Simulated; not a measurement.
# K2Ni2Ge2O8, a composed functional: a self-consistent calculation at fixed positions

Program: an electronic-structure code (development build), plane waves with its own PAW datasets. The cell is a known structure type with other elements put in, at an estimated volume. It was generated, and needn't be a real material.

## Input

Lengths are in Å, energies in eV and positions fractional. Keys for the starting density, mixing and convergence are left out.

```yaml
crystal:
  lattice:
    - [2.58550755, 4.47822705, 0.0]
    - [-2.58550755, 4.47822705, 0.0]
    - [0.0, 0.0, 8.72965927]
  atoms:
    - { symbol: K, position: [0.0, 0.0, 0.25] }
    - { symbol: K, position: [0.0, 0.0, 0.75] }
    - { symbol: Ni, position: [0.33333, 0.33334, 0.0594] }
    - { symbol: Ni, position: [0.66667, 0.66666, 0.5594] }
    - { symbol: Ge, position: [0.33333, 0.33334, 0.4416] }
    - { symbol: Ge, position: [0.66667, 0.66666, 0.9416] }
    - { symbol: O, position: [0.616, 0.395, 0.0] }
    - { symbol: O, position: [0.989, 0.616, 0.0] }
    - { symbol: O, position: [0.395, 0.989, 0.0] }
    - { symbol: O, position: [0.011, 0.605, 0.5] }
    - { symbol: O, position: [0.605, 0.384, 0.5] }
    - { symbol: O, position: [0.384, 0.011, 0.5] }
    - { symbol: O, position: [0.33333, 0.33334, 0.26] }
    - { symbol: O, position: [0.66667, 0.66666, 0.76] }
kpoints:
  mp_grid: { grid: [4, 4, 2], shift: [0.0, 0.0, 0.5] }
magnetization:
  spin_polarized: false
scf:
  occupations: { method: gaussian, width: 0.1356 }
  lower_state_search: "off"
hamiltonian:
  pseudopotentials: { kind: paw }
  xc: { exchange: r2scan, correlation: pbesol }
basis:
  ecutwfc: 500
```

## Result

- Free energy: -27961.3393 eV per cell, -1997.2385 eV per atom (its zero depends on the PAW datasets)
- Energy extrapolated to zero smearing: -27961.2722 eV per cell
- Valence electrons: 130
- k-points at the start of the run: 5
- Spin: not polarised

Electrons near each atom are the smooth valence density's integral over a sphere (radii in Å: K 1.40, Ni 1.38, Ge 1.40, O 0.95). The spheres may overlap, only waves up to 11 Å⁻¹ are summed, and the values aren't ionic charges.

| Atom | Electrons |
|---|---|
| K 1 | 7.79 |
| K 2 | 7.79 |
| Ni 3 | 19.58 |
| Ni 4 | 19.58 |
| Ge 5 | 16.97 |
| Ge 6 | 16.97 |
| O 7 | 5.96 |
| O 8 | 5.96 |
| O 9 | 5.96 |
| O 10 | 5.96 |
| O 11 | 5.96 |
| O 12 | 5.96 |
| O 13 | 6.01 |
| O 14 | 6.01 |

Long-wave Fourier components of the smooth valence density, as its integral over the cell times exp(-iG·r), in electrons:

| h k l | d, Å | Re | Im |
|---|---|---|---|
| 0 1 0 | 4.478 | -24.6 | 0.00 |
| 1 0 0 | 4.478 | -24.6 | 0.00 |
| 1 1 0 | 4.478 | -24.6 | 0.00 |
| 0 0 2 | 4.365 | 47.6 | -4.48 |
| 0 1 1 | 3.985 | -25.2 | -4.75 |
| 0 1 -1 | 3.985 | 25.2 | -4.75 |
| 1 0 1 | 3.985 | -25.2 | -4.75 |
| 1 0 -1 | 3.985 | 25.2 | -4.75 |
| 1 1 1 | 3.985 | 25.2 | 4.75 |
| 1 1 -1 | 3.985 | -25.2 | 4.75 |
| 0 1 2 | 3.126 | -28.0 | 2.16 |
| 0 1 -2 | 3.126 | -28.0 | -2.16 |
| 1 0 2 | 3.126 | -28.0 | 2.16 |
| 1 0 -2 | 3.126 | -28.0 | -2.16 |

This state isn't known to be the ground state.
